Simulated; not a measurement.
# In10N10, PBE: a self-consistent calculation at fixed positions

Program: an electronic-structure code (development build), plane waves with its own PAW datasets. The cell is a slab in vacuum. It was generated, and needn't be a real material.

## Input

Lengths are in Å, energies in eV and positions fractional. Keys for the starting density, mixing and convergence are left out.

```yaml
crystal:
  lattice:
    - [3.584036, 0.0, 0.0]
    - [-1.86585, -6.427525, 0.0]
    - [0.0, 0.0, 20.687533]
  atoms:
    - { symbol: In, position: [0.831229, 0.948521, 0.048154] }
    - { symbol: In, position: [0.177301, 0.708406, 0.168604] }
    - { symbol: In, position: [0.537202, 0.445566, 0.289663] }
    - { symbol: In, position: [0.038464, 0.285211, 0.412615] }
    - { symbol: In, position: [0.392871, 0.052713, 0.549311] }
    - { symbol: In, position: [0.49546, 0.430888, 0.043403] }
    - { symbol: In, position: [0.968256, 0.180244, 0.175535] }
    - { symbol: In, position: [0.311365, 0.912673, 0.308214] }
    - { symbol: In, position: [0.720465, 0.684292, 0.442185] }
    - { symbol: In, position: [0.008827, 0.496157, 0.587171] }
    - { symbol: "N", position: [0.914304, 0.281209, 0.088097] }
    - { symbol: "N", position: [0.296849, 0.020204, 0.209116] }
    - { symbol: "N", position: [0.663771, 0.731777, 0.345711] }
    - { symbol: "N", position: [0.091613, 0.558948, 0.463655] }
    - { symbol: "N", position: [0.472071, 0.316667, 0.591222] }
    - { symbol: "N", position: [0.618423, 0.690522, 0.103117] }
    - { symbol: "N", position: [0.011062, 0.424154, 0.241964] }
    - { symbol: "N", position: [0.407313, 0.213352, 0.360515] }
    - { symbol: "N", position: [0.842836, 0.975499, 0.470496] }
    - { symbol: "N", position: [0.115045, 0.765054, 0.626806] }
kpoints:
  mp_grid: { grid: [5, 3, 1], shift: [0.5, 0.5, 0.0] }
magnetization:
  spin_polarized: false
scf:
  occupations: { method: fermi_dirac }
  lower_state_search: "off"
hamiltonian:
  pseudopotentials: { kind: paw }
  xc: pbe
basis:
  ecutwfc: 420
```

## Result

- Free energy: -59801.9710 eV per cell, -2990.0985 eV per atom (its zero depends on the PAW datasets)
- Energy extrapolated to zero smearing: -59801.7820 eV per cell
- Valence electrons: 180
- k-points at the start of the run: 8
- Spin: not polarised

Electrons near each atom are the smooth valence density's integral over a sphere (radii in Å: In 1.40, N 1.02). The spheres may overlap, only waves up to 11 Å⁻¹ are summed, and the values aren't ionic charges.

| Atom | Electrons |
|---|---|
| In 1 | 11.55 |
| In 2 | 11.58 |
| In 3 | 11.98 |
| In 4 | 11.95 |
| In 5 | 11.59 |
| In 6 | 11.54 |
| In 7 | 12.09 |
| In 8 | 11.58 |
| In 9 | 12.39 |
| In 10 | 11.92 |
| N 11 | 4.84 |
| N 12 | 4.89 |
| N 13 | 4.83 |
| N 14 | 4.98 |
| N 15 | 4.87 |
| N 16 | 4.90 |
| N 17 | 4.91 |
| N 18 | 4.96 |
| N 19 | 4.70 |
| N 20 | 4.50 |

Long-wave Fourier components of the smooth valence density, as its integral over the cell times exp(-iG·r), in electrons:

| h k l | d, Å | Re | Im |
|---|---|---|---|
| 0 0 1 | 20.688 | -30.9 | -73.9 |
| 0 0 2 | 10.344 | 19.8 | -26.5 |
| 0 0 3 | 6.896 | -1.20 | -4.61 |
| 0 1 0 | 6.428 | -8.94 | -3.03 |
| 0 1 1 | 6.138 | 3.88 | -0.85 |
| 0 1 -1 | 6.138 | 6.93 | -0.32 |
| 0 1 2 | 5.459 | -2.61 | -0.75 |
| 0 1 -2 | 5.459 | 0.19 | -0.92 |
| 0 0 4 | 5.172 | -8.73 | -20.8 |
| 0 1 3 | 4.702 | -2.09 | -1.37 |
| 0 1 -3 | 4.702 | -12.4 | -1.57 |
| 0 0 5 | 4.138 | 16.0 | -11.9 |
| 0 1 4 | 4.029 | -0.96 | -0.91 |
| 0 1 -4 | 4.029 | 11.7 | -0.16 |

This state isn't known to be the ground state.
